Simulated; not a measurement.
# FeSnCu2S4, r2SCAN: a self-consistent calculation at fixed positions

Program: an electronic-structure code (development build), plane waves with its own PAW datasets. The cell is strained, with displaced atoms. It was generated, and needn't be a real material.

## Input

Lengths are in Å, energies in eV and positions fractional. Keys for the starting density, mixing and convergence are left out.

```yaml
crystal:
  lattice:
    - [-0.005194, 5.457495, -0.013075]
    - [5.474961, -0.005194, 0.057851]
    - [2.678066, 2.738992, -5.294121]
  atoms:
    - { symbol: Fe, position: [0.942309, 0.976828, 0.054734] }
    - { symbol: Sn, position: [0.504312, 0.482328, 0.002625] }
    - { symbol: Cu, position: [0.26132, 0.746446, 0.504137] }
    - { symbol: Cu, position: [0.719459, 0.215777, 0.513365] }
    - { symbol: S, position: [0.312915, 0.387605, 0.780592] }
    - { symbol: S, position: [0.618588, 0.151394, 0.294967] }
    - { symbol: S, position: [0.849461, 0.906067, 0.727294] }
    - { symbol: S, position: [0.0954, 0.564173, 0.324814] }
kpoints:
  mp_grid: { grid: [4, 4, 4], shift: [0.0, 0.0, 0.0] }
magnetization:
  spin_polarized: false
scf:
  occupations: { method: fermi_dirac }
  lower_state_search: "off"
hamiltonian:
  pseudopotentials: { kind: paw }
  xc: r2scan
basis:
  ecutwfc: 500
```

## Result

- Free energy: -27409.5828 eV per cell, -3426.1978 eV per atom (its zero depends on the PAW datasets)
- Energy extrapolated to zero smearing: -27409.5196 eV per cell
- Valence electrons: 92
- k-points at the start of the run: 36
- Spin: not polarised

Electrons near each atom are the smooth valence density's integral over a sphere (radii in Å: Fe 1.40, Sn 1.40, Cu 1.40, S 1.32). The spheres may overlap, only waves up to 11 Å⁻¹ are summed, and the values aren't ionic charges.

| Atom | Electrons |
|---|---|
| Fe 1 | 15.22 |
| Sn 2 | 12.43 |
| Cu 3 | 18.72 |
| Cu 4 | 19.43 |
| S 5 | 5.49 |
| S 6 | 5.95 |
| S 7 | 5.52 |
| S 8 | 5.42 |

Long-wave Fourier components of the smooth valence density, as the integral over the cell of the density times exp(-iG·r), in electrons:

| h k l | d, Å | Re | Im |
|---|---|---|---|
| 0 0 1 | 5.316 | -13.0 | -2.51 |
| 0 1 0 | 4.909 | 4.87 | -1.11 |
| 1 0 1 | 4.864 | 6.06 | 0.53 |
| 1 0 0 | 4.846 | -1.10 | 4.86 |
| 0 1 1 | 4.825 | -1.12 | -3.10 |
| 1 -1 0 | 3.868 | -10.4 | 6.29 |
| 1 1 1 | 3.861 | -9.11 | -3.13 |
| 1 -1 1 | 3.155 | 49.3 | 4.35 |
| 1 1 0 | 3.141 | 45.1 | 22.3 |
| 1 1 2 | 3.107 | 46.5 | -9.91 |
| 1 -1 -1 | 3.101 | 51.9 | -4.98 |
| 0 1 -1 | 3.004 | -0.56 | 2.29 |
| 1 0 2 | 2.979 | 2.14 | -3.54 |
| 1 0 -1 | 2.966 | 3.79 | 7.04 |

This state isn't known to be the ground state. Spin polarisation was switched off, and a magnetic state may lie much lower.
